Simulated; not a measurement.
# Cu5Y, PBE: a self-consistent calculation at fixed positions

Program: an electronic-structure code (development build), plane waves with its own PAW datasets. The cell matches entry 2310320 of the Crystallography Open Database, at 1.045 times its volume per atom.

## Input

Lengths are in Å, energies in eV and positions fractional. Keys for the starting density, mixing and convergence are left out.

```yaml
crystal:
  lattice:
    - [2.528712, 4.379857, 0.0]
    - [-2.528712, 4.379857, 0.0]
    - [0.0, 0.0, 4.177652]
  atoms:
    - { symbol: Cu, position: [0.3333, 0.3334, 0.0] }
    - { symbol: Cu, position: [0.6666, 0.6667, 0.0] }
    - { symbol: Cu, position: [0.5, 0.5, 0.5] }
    - { symbol: Cu, position: [0.5, 0.0, 0.5] }
    - { symbol: Cu, position: [0.0, 0.5, 0.5] }
    - { symbol: "Y", position: [0.0, 0.0, 0.0] }
kpoints:
  mp_grid: { grid: [4, 4, 4], shift: [0.0, 0.0, 0.0] }
magnetization:
  spin_polarized: false
scf:
  occupations: { method: tetrahedron }
  lower_state_search: "off"
hamiltonian:
  pseudopotentials: { kind: paw }
  xc: pbe
basis:
  ecutwfc: 420
```

## Result

- Free energy: -36975.6817 eV per cell, -6162.6136 eV per atom (its zero depends on the PAW datasets)
- Valence electrons: 106
- k-points at the start of the run: 21
- Spin: not polarised

Electrons near each atom are the smooth valence density's integral over a sphere (radii in Å: Cu 1.40, Y 1.40). The spheres may overlap, only waves up to 11 Å⁻¹ are summed, and the values aren't ionic charges.

| Atom | Electrons |
|---|---|
| Cu 1 | 18.73 |
| Cu 2 | 18.73 |
| Cu 3 | 18.78 |
| Cu 4 | 18.78 |
| Cu 5 | 18.78 |
| Y 6 | 8.81 |

Long-wave Fourier components of the smooth valence density, as its integral over the cell times exp(-iG·r), in electrons:

| h k l | d, Å | Re | Im |
|---|---|---|---|
| 0 1 0 | 4.380 | -25.9 | 0.01 |
| 1 0 0 | 4.380 | -25.9 | -0.01 |
| 1 1 0 | 4.380 | -25.9 | 0.00 |
| 0 0 1 | 4.178 | -9.24 | 0.00 |
| 0 1 1 | 3.023 | 5.27 | 0.00 |
| 0 1 -1 | 3.023 | 5.27 | 0.00 |
| 1 0 1 | 3.023 | 5.27 | 0.00 |
| 1 0 -1 | 3.023 | 5.27 | 0.00 |
| 1 1 1 | 3.023 | 5.28 | 0.00 |
| 1 1 -1 | 3.023 | 5.28 | 0.00 |
| 1 -1 0 | 2.529 | 17.5 | 0.02 |
| 1 2 0 | 2.529 | 17.5 | -0.01 |
| 2 1 0 | 2.529 | 17.5 | 0.01 |
| 0 2 0 | 2.190 | 27.6 | 0.01 |

This state isn't known to be the ground state.
